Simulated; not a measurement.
# S14C, PBE: a self-consistent calculation at fixed positions

Program: an electronic-structure code (development build), plane waves with its own PAW datasets. The cell is a slab in vacuum. It was generated, and needn't be a real material.

## Input

Lengths are in Å, energies in eV and positions fractional. Keys for the starting density, mixing and convergence are left out.

```yaml
crystal:
  lattice:
    - [7.268293, 0.0, 0.0]
    - [-0.180161, 10.752556, 0.0]
    - [0.0, 0.0, 20.99735159]
  atoms:
    - { symbol: S, position: [0.641031, 0.04337, 0.54722806] }
    - { symbol: S, position: [0.29933, 0.035177, 0.40535283] }
    - { symbol: S, position: [0.952075, 0.488422, 0.47269916] }
    - { symbol: S, position: [0.296196, 0.339861, 0.39693613] }
    - { symbol: S, position: [0.637258, 0.3257, 0.54599605] }
    - { symbol: S, position: [0.958442, 0.87837, 0.46881844] }
    - { symbol: S, position: [0.782085, 0.180505, 0.5806118] }
    - { symbol: S, position: [0.203655, 0.999584, 0.48961818] }
    - { symbol: S, position: [0.190208, 0.382325, 0.48791134] }
    - { symbol: S, position: [0.074171, 0.682059, 0.60306388] }
    - { symbol: S, position: [0.737652, 0.000359, 0.45741337] }
    - { symbol: S, position: [0.746068, 0.382904, 0.45806794] }
    - { symbol: C, position: [0.480428, 0.679939, 0.47255267] }
    - { symbol: S, position: [0.364304, 0.688436, 0.40888891] }
    - { symbol: S, position: [0.59172, 0.676509, 0.53102021] }
kpoints:
  mp_grid: { grid: [3, 2, 1], shift: [0.5, 0.0, 0.0] }
magnetization:
  spin_polarized: false
scf:
  occupations: { method: fermi_dirac }
hamiltonian:
  pseudopotentials: { kind: paw }
  xc: pbe
basis:
  ecutwfc: 420
efield:
  axis: 3
  dipole_correction: true
```

## Result

- Free energy: -12872.8498 eV per cell, -858.1900 eV per atom (its zero depends on the PAW datasets)
- Energy extrapolated to zero smearing: -12872.6328 eV per cell
- Valence electrons: 88
- k-points at the start of the run: 4
- Spin: not polarised

Electrons near each atom are the smooth valence density's integral over a sphere (radii in Å: S 1.32, C 1.06). The spheres may overlap, only waves up to 11 Å⁻¹ are summed, and the values aren't ionic charges.

| Atom | Electrons |
|---|---|
| S 1 | 5.70 |
| S 2 | 5.31 |
| S 3 | 5.67 |
| S 4 | 5.09 |
| S 5 | 5.52 |
| S 6 | 5.28 |
| S 7 | 5.72 |
| S 8 | 5.44 |
| S 9 | 5.34 |
| S 10 | 4.79 |
| S 11 | 5.43 |
| S 12 | 5.69 |
| C 13 | 4.43 |
| S 14 | 5.64 |
| S 15 | 5.86 |

Long-wave Fourier components of the smooth valence density, as its integral over the cell times exp(-iG·r), in electrons:

| h k l | d, Å | Re | Im |
|---|---|---|---|
| 0 0 1 | 20.997 | -80.0 | -5.82 |
| 0 1 0 | 10.753 | 0.37 | -2.68 |
| 0 0 2 | 10.499 | 59.4 | 9.75 |
| 0 1 1 | 9.571 | -1.02 | 2.47 |
| 0 1 -1 | 9.571 | 0.11 | 2.56 |
| 0 1 2 | 7.512 | 0.57 | -2.10 |
| 0 1 -2 | 7.512 | 0.51 | -1.85 |
| 1 0 0 | 7.267 | -2.49 | 2.57 |
| 0 0 3 | 6.999 | -34.2 | -10.9 |
| 1 0 1 | 6.868 | -6.84 | -1.20 |
| 1 0 -1 | 6.868 | 11.3 | -6.88 |
| 1 -1 0 | 6.068 | -7.06 | 2.32 |
| 1 0 2 | 5.975 | 13.1 | 4.02 |
| 1 0 -2 | 5.975 | -16.0 | 10.6 |

This state isn't known to be the ground state.
